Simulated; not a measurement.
# Rh4Ge4, a composed functional: a self-consistent calculation at fixed positions

Program: an electronic-structure code (development build), plane waves with its own PAW datasets. The cell is a known structure type with other elements put in, at an estimated volume. It was generated, and needn't be a real material.

## Input

Lengths are in Å, energies in eV and positions fractional. Keys for the starting density, mixing and convergence are left out.

```yaml
crystal:
  lattice:
    - [4.7714, 0.0, 0.0]
    - [0.0, 4.750601, 0.0]
    - [2.255246, 0.0, 5.177208]
  atoms:
    - { symbol: Rh, position: [0.2, 0.8501, 0.1006] }
    - { symbol: Rh, position: [0.3, 0.3501, 0.3994] }
    - { symbol: Rh, position: [0.8, 0.1499, 0.8994] }
    - { symbol: Rh, position: [0.7, 0.6499, 0.6006] }
    - { symbol: Ge, position: [0.197, 0.862, 0.606] }
    - { symbol: Ge, position: [0.303, 0.362, 0.894] }
    - { symbol: Ge, position: [0.803, 0.138, 0.394] }
    - { symbol: Ge, position: [0.697, 0.638, 0.106] }
kpoints:
  mp_grid: { grid: [4, 4, 4], shift: [0.0, 0.0, 0.5] }
magnetization:
  spin_polarized: false
scf:
  occupations: { method: fermi_dirac }
  lower_state_search: "off"
hamiltonian:
  pseudopotentials: { kind: paw }
  xc: { exchange: slater, correlation: lda }
basis:
  ecutwfc: 420
```

## Result

- Free energy: -41981.1278 eV per cell, -5247.6410 eV per atom (its zero depends on the PAW datasets)
- Energy extrapolated to zero smearing: -41981.0916 eV per cell
- Valence electrons: 124
- k-points at the start of the run: 24
- Spin: not polarised

Electrons near each atom are the smooth valence density's integral over a sphere (radii in Å: Rh 1.40, Ge 1.40). The spheres may overlap, only waves up to 11 Å⁻¹ are summed, and the values aren't ionic charges.

| Atom | Electrons |
|---|---|
| Rh 1 | 16.44 |
| Rh 2 | 16.44 |
| Rh 3 | 16.44 |
| Rh 4 | 16.44 |
| Ge 5 | 13.22 |
| Ge 6 | 13.22 |
| Ge 7 | 13.22 |
| Ge 8 | 13.22 |

Long-wave Fourier components of the smooth valence density, as the integral over the cell of the density times exp(-iG·r), in electrons:

| h k l | d, Å | Re | Im |
|---|---|---|---|
| 1 0 1 | 4.291 | -1.90 | 0.00 |
| 0 1 1 | 3.500 | 1.54 | 0.00 |
| 0 1 -1 | 3.500 | 1.54 | 0.00 |
| 1 1 0 | 3.218 | 16.7 | 0.00 |
| 1 -1 0 | 3.218 | 16.7 | 0.00 |
| 1 1 1 | 3.184 | 5.86 | 0.00 |
| 1 -1 1 | 3.184 | -5.86 | 0.00 |
| 1 0 -1 | 2.830 | 1.72 | 0.00 |
| 0 0 2 | 2.589 | 19.5 | 0.00 |
| 1 1 -1 | 2.432 | 2.43 | 0.00 |
| 1 -1 -1 | 2.432 | -2.43 | 0.00 |
| 1 1 2 | 2.389 | -34.4 | 0.00 |
| 1 -1 2 | 2.389 | -34.4 | 0.00 |
| 0 2 0 | 2.375 | -15.8 | 0.00 |

This state isn't known to be the ground state.
